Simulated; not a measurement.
# SiLiGa, r2SCAN: a self-consistent calculation at fixed positions

Program: an electronic-structure code (development build), plane waves with its own PAW datasets. The cell is strained, with displaced atoms. It was generated, and needn't be a real material.

## Input

Lengths are in Å, energies in eV and positions fractional. Keys for the starting density, mixing and convergence are left out.

```yaml
crystal:
  lattice:
    - [-0.025, 3.013624, 2.998994]
    - [3.074064, -0.037061, 3.011055]
    - [3.053729, 3.005349, -0.016726]
  atoms:
    - { symbol: Si, position: [0.448477, 0.559791, 0.511093] }
    - { symbol: Li, position: [0.955451, 0.037896, 0.942496] }
    - { symbol: Ga, position: [0.185851, 0.269382, 0.251728] }
kpoints:
  mp_grid: { grid: [5, 5, 5], shift: [0.0, 0.0, 0.5] }
magnetization:
  spin_polarized: false
scf:
  occupations: { method: gaussian, width: 0.0237 }
  lower_state_search: "off"
hamiltonian:
  pseudopotentials: { kind: paw }
  xc: r2scan
basis:
  ecutwfc: 500
```

## Result

- Free energy: -4634.7525 eV per cell, -1544.9175 eV per atom (its zero depends on the PAW datasets)
- Energy extrapolated to zero smearing: -4634.7525 eV per cell
- Valence electrons: 20
- k-points at the start of the run: 63
- Spin: not polarised

Electrons near each atom are the smooth valence density's integral over a sphere (radii in Å: Si 1.40, Li 1.40, Ga 1.40). The spheres may overlap, only waves up to 11 Å⁻¹ are summed, and the values aren't ionic charges.

| Atom | Electrons |
|---|---|
| Si 1 | 3.15 |
| Li 2 | 2.73 |
| Ga 3 | 12.10 |

Long-wave Fourier components of the smooth valence density, as the integral over the cell of the density times exp(-iG·r), in electrons:

| h k l | d, Å | Re | Im |
|---|---|---|---|
| 0 1 0 | 3.536 | -0.77 | -9.70 |
| 1 0 0 | 3.517 | 4.28 | -9.03 |
| 0 0 1 | 3.505 | 0.16 | -9.00 |
| 1 1 1 | 3.479 | -2.29 | 10.4 |
| 0 1 1 | 3.076 | -6.30 | 1.00 |
| 1 0 1 | 3.028 | -5.96 | -2.12 |
| 1 1 0 | 3.013 | -5.89 | -2.50 |
| 1 -1 0 | 2.174 | 7.78 | 4.51 |
| 1 0 -1 | 2.154 | 8.30 | 2.85 |
| 1 2 1 | 2.151 | 8.83 | 1.30 |
| 0 1 -1 | 2.146 | 8.56 | -1.69 |
| 1 1 2 | 2.142 | 8.25 | 2.92 |
| 2 1 1 | 2.126 | 6.94 | 5.52 |
| 0 2 1 | 1.857 | 3.12 | 5.99 |

This state isn't known to be the ground state.
